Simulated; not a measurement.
# S4Cr2Li2, r2SCAN: a self-consistent calculation at fixed positions

Program: an electronic-structure code (development build), plane waves with its own PAW datasets. The cell is a known structure type with other elements put in, at an estimated volume. It was generated, and needn't be a real material.

## Input

Lengths are in Å, energies in eV and positions fractional. Keys for the starting density, mixing and convergence are left out.

```yaml
crystal:
  lattice:
    - [1.58667088, 2.74819369, 0.0]
    - [-1.58667088, 2.74819369, 0.0]
    - [0.0, 0.0, 13.68892873]
  atoms:
    - { symbol: S, position: [0.3333, 0.3334, 0.142] }
    - { symbol: S, position: [0.6666, 0.6667, 0.642] }
    - { symbol: S, position: [0.3333, 0.3334, 0.358] }
    - { symbol: S, position: [0.6667, 0.6667, 0.858] }
    - { symbol: Cr, position: [0.0, 0.0, 0.25] }
    - { symbol: Cr, position: [0.0, 0.0, 0.75] }
    - { symbol: Li, position: [0.0, 0.0, 0.0] }
    - { symbol: Li, position: [0.0, 0.0, 0.5] }
kpoints:
  mp_grid: { grid: [7, 7, 2], shift: [0.0, 0.0, 0.0] }
magnetization:
  spin_polarized: true
scf:
  occupations: { method: gaussian, width: 0.0448 }
hamiltonian:
  pseudopotentials: { kind: paw }
  xc: r2scan
basis:
  ecutwfc: 500
```

## Result

- Free energy: -10806.0582 eV per cell, -1350.7573 eV per atom (its zero depends on the PAW datasets)
- Energy extrapolated to zero smearing: -10806.0573 eV per cell
- Valence electrons: 58
- k-points at the start of the run: 32
- Spin: collinear
- Total spin moment of the cell: about 0.0 μB

Electrons near each atom are the smooth valence density's integral over a sphere (radii in Å: S 1.32, Cr 1.40, Li 1.40). The spheres may overlap, only waves up to 11 Å⁻¹ are summed, and the values aren't ionic charges. The spin moments are the program's own, from other spheres that don't overlap.

| Atom | Electrons | Spin moment, μB |
|---|---|---|
| S 1 | 5.54 | 0.06 |
| S 2 | 5.54 | -0.06 |
| S 3 | 5.54 | 0.06 |
| S 4 | 5.54 | -0.06 |
| Cr 5 | 13.70 | -2.50 |
| Cr 6 | 13.70 | 2.50 |
| Li 7 | 2.62 | 0.00 |
| Li 8 | 2.62 | 0.00 |

Long-wave Fourier components of the smooth valence density, as the integral over the cell of the density times exp(-iG·r), in electrons:

| h k l | d, Å | Re | Im |
|---|---|---|---|
| 0 0 2 | 6.845 | -24.7 | 0.00 |
| 0 0 4 | 3.422 | 12.3 | 0.00 |
| 0 1 0 | 2.748 | 16.6 | 0.00 |
| 1 0 0 | 2.748 | 16.6 | 0.00 |
| 1 1 0 | 2.748 | 16.6 | 0.00 |
| 0 1 1 | 2.694 | -5.85 | 0.00 |
| 0 1 -1 | 2.694 | 5.85 | 0.00 |
| 1 0 1 | 2.694 | -5.85 | 0.00 |
| 1 0 -1 | 2.694 | 5.85 | 0.00 |
| 1 1 1 | 2.694 | 5.85 | 0.00 |
| 1 1 -1 | 2.694 | -5.85 | 0.00 |
| 0 1 2 | 2.550 | -12.5 | 0.00 |
| 0 1 -2 | 2.550 | -12.5 | 0.00 |
| 1 0 2 | 2.550 | -12.5 | 0.00 |

This state isn't known to be the ground state.
